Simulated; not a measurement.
# B2Cr4S8, PBE: a self-consistent calculation at fixed positions

Program: an electronic-structure code (development build), plane waves with its own PAW datasets. The cell is a known structure type with other elements put in, then strained and with its atoms displaced. It was generated, and needn't be a real material.

## Input

Lengths are in Å, energies in eV and positions fractional. Keys for the starting density, mixing and convergence are left out.

```yaml
crystal:
  lattice:
    - [0.023451, 4.955563, 4.962713]
    - [4.962098, 0.030802, 4.955362]
    - [4.997338, 4.983453, -0.004438]
  atoms:
    - { symbol: B, position: [0.157239, 0.113655, 0.112532] }
    - { symbol: B, position: [0.823484, 0.89588, 0.888515] }
    - { symbol: Cr, position: [0.50373, 0.508331, 0.511863] }
    - { symbol: Cr, position: [0.979906, 0.497491, 0.51723] }
    - { symbol: Cr, position: [0.491348, 0.515104, 0.996284] }
    - { symbol: Cr, position: [0.486954, 0.009336, 0.474433] }
    - { symbol: S, position: [0.269906, 0.205103, 0.281841] }
    - { symbol: S, position: [0.238923, 0.774009, 0.749824] }
    - { symbol: S, position: [0.287143, 0.266248, 0.723543] }
    - { symbol: S, position: [0.745841, 0.304749, 0.751172] }
    - { symbol: S, position: [0.700572, 0.285926, 0.263381] }
    - { symbol: S, position: [0.723434, 0.758892, 0.751128] }
    - { symbol: S, position: [0.304154, 0.723629, 0.230622] }
    - { symbol: S, position: [0.719079, 0.732075, 0.265773] }
kpoints:
  mp_grid: { grid: [3, 3, 3], shift: [0.5, 0.5, 0.0] }
magnetization:
  spin_polarized: false
scf:
  occupations: { method: fermi_dirac }
  lower_state_search: "off"
hamiltonian:
  pseudopotentials: { kind: paw }
  xc: pbe
basis:
  ecutwfc: 420
```

## Result

- Free energy: -21038.4005 eV per cell, -1502.7429 eV per atom (its zero depends on the PAW datasets)
- Energy extrapolated to zero smearing: -21038.0893 eV per cell
- Valence electrons: 110
- k-points at the start of the run: 14
- Spin: not polarised

Electrons near each atom are the smooth valence density's integral over a sphere (radii in Å: B 1.15, Cr 1.40, S 1.32). The spheres may overlap, only waves up to 11 Å⁻¹ are summed, and the values aren't ionic charges.

| Atom | Electrons |
|---|---|
| B 1 | 2.25 |
| B 2 | 2.28 |
| Cr 3 | 13.74 |
| Cr 4 | 13.34 |
| Cr 5 | 13.64 |
| Cr 6 | 13.70 |
| S 7 | 5.52 |
| S 8 | 5.28 |
| S 9 | 5.33 |
| S 10 | 5.54 |
| S 11 | 5.32 |
| S 12 | 5.35 |
| S 13 | 5.39 |
| S 14 | 5.44 |

Long-wave Fourier components of the smooth valence density, as its integral over the cell times exp(-iG·r), in electrons:

| h k l | d, Å | Re | Im |
|---|---|---|---|
| 0 0 1 | 5.755 | -22.8 | 0.67 |
| 1 1 1 | 5.748 | 21.6 | 3.89 |
| 1 0 0 | 5.712 | -28.5 | 0.36 |
| 0 1 0 | 5.700 | -23.1 | 1.22 |
| 0 1 1 | 4.968 | 0.49 | -1.00 |
| 1 1 0 | 4.961 | -0.28 | -6.55 |
| 1 0 1 | 4.954 | -0.81 | 3.51 |
| 1 1 2 | 3.529 | -2.48 | -3.82 |
| 1 0 -1 | 3.515 | 3.32 | -4.53 |
| 2 1 1 | 3.507 | -2.11 | 0.03 |
| 1 2 1 | 3.506 | -3.49 | 0.49 |
| 0 1 -1 | 3.504 | 3.09 | 6.45 |
| 1 -1 0 | 3.487 | 3.52 | -3.21 |
| 0 1 2 | 3.006 | -18.0 | 6.52 |

This state isn't known to be the ground state.
